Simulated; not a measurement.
# Cl6Na2, PBE: a self-consistent calculation at fixed positions

Program: an electronic-structure code (development build), plane waves with its own PAW datasets. The cell is a known structure type with other elements put in, then strained and with its atoms displaced. It was generated, and needn't be a real material.

## Input

Lengths are in Å, energies in eV and positions fractional. Keys for the starting density, mixing and convergence are left out.

```yaml
crystal:
  lattice:
    - [7.300806, -0.026874, -0.079516]
    - [-3.673676, 6.339932, 0.0702]
    - [-0.045391, 0.020066, 4.154293]
  atoms:
    - { symbol: Cl, position: [0.404449, 0.30094, 0.253556] }
    - { symbol: Cl, position: [0.11503, 0.398214, 0.73041] }
    - { symbol: Cl, position: [0.693152, 0.107975, 0.28583] }
    - { symbol: Cl, position: [0.635839, 0.696576, 0.728029] }
    - { symbol: Cl, position: [0.893473, 0.640278, 0.30089] }
    - { symbol: Cl, position: [0.353375, 0.974457, 0.823227] }
    - { symbol: Na, position: [0.343021, 0.667233, 0.215561] }
    - { symbol: Na, position: [0.676233, 0.336317, 0.75269] }
kpoints:
  mp_grid: { grid: [3, 3, 4], shift: [0.0, 0.0, 0.0] }
magnetization:
  spin_polarized: false
scf:
  occupations: { method: fermi_dirac }
  lower_state_search: "off"
hamiltonian:
  pseudopotentials: { kind: paw }
  xc: pbe
basis:
  ecutwfc: 420
```

## Result

- Free energy: -9452.9367 eV per cell, -1181.6171 eV per atom (its zero depends on the PAW datasets)
- Energy extrapolated to zero smearing: -9452.7090 eV per cell
- Valence electrons: 60
- k-points at the start of the run: 19
- Spin: not polarised

Electrons near each atom are the smooth valence density's integral over a sphere (radii in Å: Cl 1.28, Na 1.40). The spheres may overlap, only waves up to 11 Å⁻¹ are summed, and the values aren't ionic charges.

| Atom | Electrons |
|---|---|
| Cl 1 | 5.99 |
| Cl 2 | 6.03 |
| Cl 3 | 6.02 |
| Cl 4 | 6.00 |
| Cl 5 | 5.99 |
| Cl 6 | 6.01 |
| Na 7 | 8.26 |
| Na 8 | 8.40 |

Long-wave Fourier components of the smooth valence density, as its integral over the cell times exp(-iG·r), in electrons:

| h k l | d, Å | Re | Im |
|---|---|---|---|
| 1 -1 0 | 6.342 | -8.49 | -2.19 |
| 0 1 0 | 6.326 | -10.1 | -1.76 |
| 1 0 0 | 6.303 | -13.4 | 2.23 |
| 0 0 1 | 4.153 | -0.12 | 0.02 |
| 1 -2 0 | 3.663 | 2.87 | -4.98 |
| 2 -1 0 | 3.650 | 9.55 | 0.97 |
| 1 1 0 | 3.640 | 1.69 | 1.01 |
| 1 -1 -1 | 3.513 | -6.32 | 0.34 |
| 1 0 -1 | 3.491 | 2.85 | -4.83 |
| 0 1 1 | 3.487 | 8.25 | 0.40 |
| 0 1 -1 | 3.457 | -4.77 | 1.53 |
| 1 0 1 | 3.446 | -8.04 | -3.78 |
| 1 -1 1 | 3.438 | 2.98 | 0.01 |
| 2 -2 0 | 3.171 | -8.42 | -1.22 |

This state isn't known to be the ground state.
